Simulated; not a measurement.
# Sn2H8, a composed functional: a self-consistent calculation at fixed positions

Program: an electronic-structure code (development build), plane waves with its own PAW datasets. The cell is strained, with displaced atoms. It was generated, and needn't be a real material.

## Input

Lengths are in Å, energies in eV and positions fractional. Keys for the starting density, mixing and convergence are left out.

```yaml
crystal:
  lattice:
    - [-0.020502, 4.524284, -0.014364]
    - [4.308637, -2.282147, -0.064366]
    - [-0.035496, 2.286957, -7.850274]
  atoms:
    - { symbol: Sn, position: [0.923461, 0.742351, 0.763967] }
    - { symbol: Sn, position: [0.071255, 0.244728, 0.241691] }
    - { symbol: H, position: [0.954452, 0.449531, 0.802893] }
    - { symbol: H, position: [0.352709, 0.058569, 0.698384] }
    - { symbol: H, position: [0.047704, 0.539148, 0.207971] }
    - { symbol: H, position: [0.671636, 0.937231, 0.29882] }
    - { symbol: H, position: [0.726768, 0.646577, 0.596416] }
    - { symbol: H, position: [0.675717, 0.851107, 0.91983] }
    - { symbol: H, position: [0.242469, 0.344907, 0.423168] }
    - { symbol: H, position: [0.333839, 0.149684, 0.063441] }
kpoints:
  mp_grid: { grid: [5, 4, 3], shift: [0.0, 0.5, 0.5] }
magnetization:
  spin_polarized: false
scf:
  occupations: { method: fermi_dirac }
  lower_state_search: "off"
hamiltonian:
  pseudopotentials: { kind: paw }
  xc: { exchange: { pbe: 0.41, b88: 0.59 }, correlation: lda }
basis:
  ecutwfc: 420
```

## Result

- Free energy: -12315.7078 eV per cell, -1231.5708 eV per atom (its zero depends on the PAW datasets)
- Energy extrapolated to zero smearing: -12315.7078 eV per cell
- Valence electrons: 36
- k-points at the start of the run: 30
- Spin: not polarised

Electrons near each atom are the smooth valence density's integral over a sphere (radii in Å: Sn 1.40, H 0.66). The spheres may overlap, only waves up to 11 Å⁻¹ are summed, and the values aren't ionic charges.

| Atom | Electrons |
|---|---|
| Sn 1 | 12.66 |
| Sn 2 | 12.65 |
| H 3 | 0.75 |
| H 4 | 0.65 |
| H 5 | 0.77 |
| H 6 | 0.69 |
| H 7 | 0.67 |
| H 8 | 0.71 |
| H 9 | 0.66 |
| H 10 | 0.66 |

Long-wave Fourier components of the smooth valence density, as its integral over the cell times exp(-iG·r), in electrons:

| h k l | d, Å | Re | Im |
|---|---|---|---|
| 0 0 1 | 7.842 | 1.77 | 0.15 |
| 0 1 0 | 4.298 | -0.17 | -0.06 |
| 0 0 2 | 3.921 | -20.4 | 0.77 |
| 1 -1 0 | 3.894 | 8.81 | -0.03 |
| 1 -1 1 | 3.893 | 18.6 | -0.85 |
| 1 0 1 | 3.877 | -8.04 | -0.16 |
| 1 0 0 | 3.854 | 17.2 | 0.36 |
| 0 1 1 | 3.791 | -18.8 | -0.42 |
| 0 1 -1 | 3.748 | 20.1 | 1.09 |
| 1 0 2 | 3.189 | -18.0 | 0.29 |
| 1 -1 -1 | 3.187 | -17.0 | -0.05 |
| 1 -1 2 | 3.185 | -5.53 | 0.18 |
| 1 0 -1 | 3.153 | 9.30 | 0.54 |
| 0 1 2 | 2.917 | -1.83 | -0.20 |

This state isn't known to be the ground state.
